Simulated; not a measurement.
# N2CuO3, r2SCAN0: a self-consistent calculation at fixed positions

Program: an electronic-structure code (development build), plane waves with its own PAW datasets. The cell is a known structure type with other elements put in, at an estimated volume. It was generated, and needn't be a real material.

## Input

Lengths are in Å, energies in eV and positions fractional. Keys for the starting density, mixing and convergence are left out.

```yaml
crystal:
  lattice:
    - [0.0, 0.0, 2.73087767]
    - [0.0, -3.16661134, 0.0]
    - [5.12783228, 1.58330567, -1.36543884]
  atoms:
    - { symbol: "N", position: [0.65, 0.15, 0.3] }
    - { symbol: "N", position: [0.35, 0.85, 0.7] }
    - { symbol: Cu, position: [0.0, 0.5, 0.0], spin: 1.0 }
    - { symbol: O, position: [0.84, 0.34, 0.68] }
    - { symbol: O, position: [0.16, 0.66, 0.32] }
    - { symbol: O, position: [0.0, 0.0, 0.0] }
kpoints:
  mp_grid: { grid: [7, 6, 4], shift: [0, 0, 0] }
magnetization:
  spin_polarized: true
scf:
  occupations: { method: fermi_dirac, width: 0.0646 }
hamiltonian:
  pseudopotentials: { kind: paw }
  xc: r2scan0
basis:
  ecutwfc: 500
```

## Result

- Free energy: -9076.8838 eV per cell, -1512.8140 eV per atom (its zero depends on the PAW datasets)
- Energy extrapolated to zero smearing: -9076.8832 eV per cell
- Valence electrons: 47
- k-points at the start of the run: 86
- Spin: collinear
- Total spin moment of the cell: about 3.0 μB

Electrons near each atom are the smooth valence density's integral over a sphere (radii in Å: N 1.02, Cu 1.40, O 0.95). The spheres may overlap, only waves up to 11 Å⁻¹ are summed, and the values aren't ionic charges. The spin moments are the program's own, from other spheres that don't overlap.

| Atom | Electrons | Spin moment, μB |
|---|---|---|
| N 1 | 4.18 | 1.40 |
| N 2 | 4.18 | 1.40 |
| Cu 3 | 22.88 | 0.25 |
| O 4 | 5.66 | -0.30 |
| O 5 | 5.66 | -0.30 |
| O 6 | 6.14 | 0.09 |

Long-wave Fourier components of the smooth valence density, as its integral over the cell times exp(-iG·r), in electrons:

| h k l | d, Å | Re | Im |
|---|---|---|---|
| 0 0 1 | 5.128 | 15.2 | 0.00 |
| 0 1 -1 | 3.026 | -11.0 | 0.00 |
| 0 1 0 | 3.026 | -11.0 | 0.00 |
| 1 0 -1 | 2.639 | 18.6 | 0.00 |
| 1 0 0 | 2.639 | 18.6 | 0.00 |
| 0 0 2 | 2.564 | 7.96 | 0.00 |
| 0 1 1 | 2.323 | -6.32 | 0.00 |
| 0 1 -2 | 2.323 | -6.31 | 0.00 |
| 1 0 1 | 2.134 | 12.8 | 0.00 |
| 1 0 -2 | 2.134 | 12.8 | 0.00 |
| 1 1 -1 | 2.068 | -18.5 | 0.00 |
| 1 -1 0 | 2.068 | -18.5 | 0.00 |
| 1 1 -2 | 1.918 | -4.66 | 0.00 |
| 1 1 0 | 1.918 | -4.66 | 0.00 |

This state isn't known to be the ground state.
